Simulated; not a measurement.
# Sr2Se2Br2, PBE: a self-consistent calculation at fixed positions

Program: an electronic-structure code (development build), plane waves with its own PAW datasets. The cell is a known structure type with other elements put in, at an estimated volume, with no exact symmetry. It was generated, and needn't be a real material.

## Input

Lengths are in Å, energies in eV and positions fractional. Keys for the starting density, mixing and convergence are left out.

```yaml
crystal:
  lattice:
    - [4.55377792, 0.07105025, 0.06492212]
    - [0.07105025, 4.55533026, -0.03658202]
    - [0.1094831, -0.06169053, 7.93368954]
  atoms:
    - { symbol: Sr, position: [0.242022, 0.274845, 0.172309] }
    - { symbol: Sr, position: [0.759794, 0.675821, 0.841355] }
    - { symbol: Se, position: [0.753182, 0.241915, 0.031001] }
    - { symbol: Se, position: [0.301166, 0.759296, 0.01219] }
    - { symbol: Br, position: [0.203858, 0.139524, 0.647318] }
    - { symbol: Br, position: [0.793022, 0.802223, 0.332593] }
kpoints:
  mp_grid: { grid: [4, 4, 3], shift: [0.0, 0.0, 0.0] }
magnetization:
  spin_polarized: false
scf:
  occupations: { method: fermi_dirac }
  lower_state_search: "off"
hamiltonian:
  pseudopotentials: { kind: paw }
  xc: pbe
basis:
  ecutwfc: 420
```

## Result

- Free energy: -23596.4424 eV per cell, -3932.7404 eV per atom (its zero depends on the PAW datasets)
- Energy extrapolated to zero smearing: -23596.3494 eV per cell
- Valence electrons: 66
- k-points at the start of the run: 26
- Spin: not polarised

Electrons near each atom are the smooth valence density's integral over a sphere (radii in Å: Sr 1.40, Se 1.40, Br 1.40). The spheres may overlap, only waves up to 11 Å⁻¹ are summed, and the values aren't ionic charges.

| Atom | Electrons |
|---|---|
| Sr 1 | 8.46 |
| Sr 2 | 8.35 |
| Se 3 | 15.30 |
| Se 4 | 15.28 |
| Br 5 | 6.01 |
| Br 6 | 6.02 |

Long-wave Fourier components of the smooth valence density, as its integral over the cell times exp(-iG·r), in electrons:

| h k l | d, Å | Re | Im |
|---|---|---|---|
| 0 0 1 | 7.931 | 31.7 | -4.87 |
| 0 1 0 | 4.553 | 2.03 | 0.17 |
| 1 0 0 | 4.551 | -0.49 | 0.63 |
| 1 0 1 | 3.996 | -6.82 | 1.59 |
| 0 1 -1 | 3.977 | 2.22 | 0.91 |
| 0 0 2 | 3.965 | 15.1 | -6.70 |
| 0 1 1 | 3.921 | -8.15 | -0.35 |
| 1 0 -1 | 3.900 | -2.60 | 0.98 |
| 1 1 0 | 3.271 | 7.90 | -6.30 |
| 1 -1 0 | 3.169 | -7.15 | 1.22 |
| 1 1 1 | 3.033 | 23.7 | -5.52 |
| 1 0 2 | 3.033 | -15.0 | 0.29 |
| 0 1 -2 | 3.015 | 16.1 | 3.40 |
| 1 1 -1 | 3.014 | 13.5 | -2.28 |

This state isn't known to be the ground state.
